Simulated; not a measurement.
# VO, LDA: a self-consistent calculation at fixed positions

Program: an electronic-structure code (development build), plane waves with its own PAW datasets. The cell is a known structure type with other elements put in, at an estimated volume. It was generated, and needn't be a real material.

## Input

Lengths are in Å, energies in eV and positions fractional. Keys for the starting density, mixing and convergence are left out.

```yaml
crystal:
  lattice:
    - [0.0, 2.22625784, 2.22625784]
    - [2.22625784, 0.0, 2.22625784]
    - [2.22625784, 2.22625784, 0.0]
  atoms:
    - { symbol: V, position: [0.0, 0.0, 0.0], spin: 3.0 }
    - { symbol: O, position: [0.5, 0.5, 0.5] }
kpoints:
  mp_grid: { grid: [7, 7, 7], shift: [0.0, 0.0, 0.0] }
magnetization:
  spin_polarized: true
scf:
  occupations: { method: fermi_dirac, width: 0.0146 }
hamiltonian:
  pseudopotentials: { kind: paw }
  xc: lda
basis:
  ecutwfc: 420
```

## Result

- Free energy: -3415.6918 eV per cell, -1707.8459 eV per atom (its zero depends on the PAW datasets)
- Energy extrapolated to zero smearing: -3415.6908 eV per cell
- Valence electrons: 19
- k-points at the start of the run: 20
- Spin: collinear
- Total spin moment of the cell: about 2.1 μB

Electrons near each atom are the smooth valence density's integral over a sphere (radii in Å: V 1.40, O 0.95). The spheres may overlap, only waves up to 11 Å⁻¹ are summed, and the values aren't ionic charges. The spin moments are the program's own, from other spheres that don't overlap.

| Atom | Electrons | Spin moment, μB |
|---|---|---|
| V 1 | 12.14 | 1.67 |
| O 2 | 5.63 | 0.06 |

Long-wave Fourier components of the smooth valence density, as its integral over the cell times exp(-iG·r), in electrons:

| h k l | d, Å | Re | Im |
|---|---|---|---|
| 0 0 1 | 2.571 | 3.48 | 0.00 |
| 0 1 0 | 2.571 | 3.48 | 0.00 |
| 1 0 0 | 2.571 | 3.48 | 0.00 |
| 1 1 1 | 2.571 | 3.48 | 0.00 |
| 0 1 1 | 2.226 | 9.88 | 0.00 |
| 1 0 1 | 2.226 | 9.88 | 0.00 |
| 1 1 0 | 2.226 | 9.88 | 0.00 |
| 0 1 -1 | 1.574 | 6.09 | 0.00 |
| 1 0 -1 | 1.574 | 6.09 | 0.00 |
| 1 1 2 | 1.574 | 6.09 | 0.00 |
| 1 2 1 | 1.574 | 6.09 | 0.00 |
| 1 -1 0 | 1.574 | 6.09 | 0.00 |
| 2 1 1 | 1.574 | 6.09 | 0.00 |
| 0 1 2 | 1.343 | 1.66 | 0.00 |

This state isn't known to be the ground state.
